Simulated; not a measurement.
# S2FeCr, PBEsol: a self-consistent calculation at fixed positions

Program: an electronic-structure code (development build), plane waves with its own PAW datasets. The cell is a known structure type with other elements put in, at an estimated volume. It was generated, and needn't be a real material.

## Input

Lengths are in Å, energies in eV and positions fractional. Keys for the starting density, mixing and convergence are left out.

```yaml
crystal:
  lattice:
    - [1.75619313, 3.04181592, 0.0]
    - [-1.75619313, 3.04181592, 0.0]
    - [0.0, -2.02787356, 6.28302683]
  atoms:
    - { symbol: S, position: [0.735, 0.735, 0.205] }
    - { symbol: S, position: [0.2579, 0.2579, 0.7737] }
    - { symbol: Fe, position: [0.8517, 0.8517, 0.5551], spin: 4, spin_axis: [0.0, -0.30715, 0.95166] }
    - { symbol: Cr, position: [0.0, 0.0, 0.0], spin: -3, spin_axis: [0.0, -0.30715, 0.95166] }
kpoints:
  mp_grid: { grid: [6, 6, 3], shift: [0.0, 0.0, 0.0] }
magnetization:
  noncollinear: true
  spin_orbit: false
scf:
  occupations: { method: fermi_dirac }
hamiltonian:
  pseudopotentials: { kind: paw }
  xc: pbesol
basis:
  ecutwfc: 420
```

## Result

- Free energy: -9569.3458 eV per cell, -2392.3365 eV per atom (its zero depends on the PAW datasets)
- Energy extrapolated to zero smearing: -9569.2943 eV per cell
- Valence electrons: 42
- k-points at the start of the run: 34
- Spin: spinor wavefunctions
- Total spin moment of the cell: about (0.0, 0.0, 0.0) μB

Electrons near each atom are the smooth valence density's integral over a sphere (radii in Å: S 1.32, Fe 1.40, Cr 1.40). The spheres may overlap, only waves up to 11 Å⁻¹ are summed, and the values aren't ionic charges. The spin moments are the program's own, under a smooth weight round each atom that overlaps its neighbours', so an atom can show some of a neighbour's spin and they needn't add up to the total.

| Atom | Electrons | Spin moment (x, y, z), μB |
|---|---|---|
| S 1 | 5.51 | 0.00, -0.02, 0.05 |
| S 2 | 5.49 | 0.00, -0.02, 0.07 |
| Fe 3 | 15.47 | 0.00, -0.84, 2.60 |
| Cr 4 | 13.41 | 0.00, 0.82, -2.54 |

Long-wave Fourier components of the smooth valence density, as its integral over the cell times exp(-iG·r), in electrons:

| h k l | d, Å | Re | Im |
|---|---|---|---|
| 0 0 1 | 6.283 | 0.92 | 5.05 |
| 0 0 2 | 3.142 | 13.5 | -8.12 |
| 1 0 0 | 3.003 | 15.8 | 9.14 |
| 1 1 -1 | 3.003 | 15.8 | -9.14 |
| 0 1 0 | 3.003 | 15.8 | 9.14 |
| 1 0 -1 | 2.895 | 1.11 | -10.5 |
| 1 1 0 | 2.895 | 1.11 | 10.5 |
| 0 1 -1 | 2.895 | 1.11 | -10.5 |
| 1 0 1 | 2.556 | 3.31 | -5.36 |
| 1 1 -2 | 2.556 | 3.31 | 5.36 |
| 0 1 1 | 2.556 | 3.31 | -5.36 |
| 1 0 -2 | 2.367 | 6.22 | 9.81 |
| 1 1 1 | 2.367 | 6.22 | -9.81 |
| 0 1 -2 | 2.367 | 6.22 | 9.81 |

This state isn't known to be the ground state.
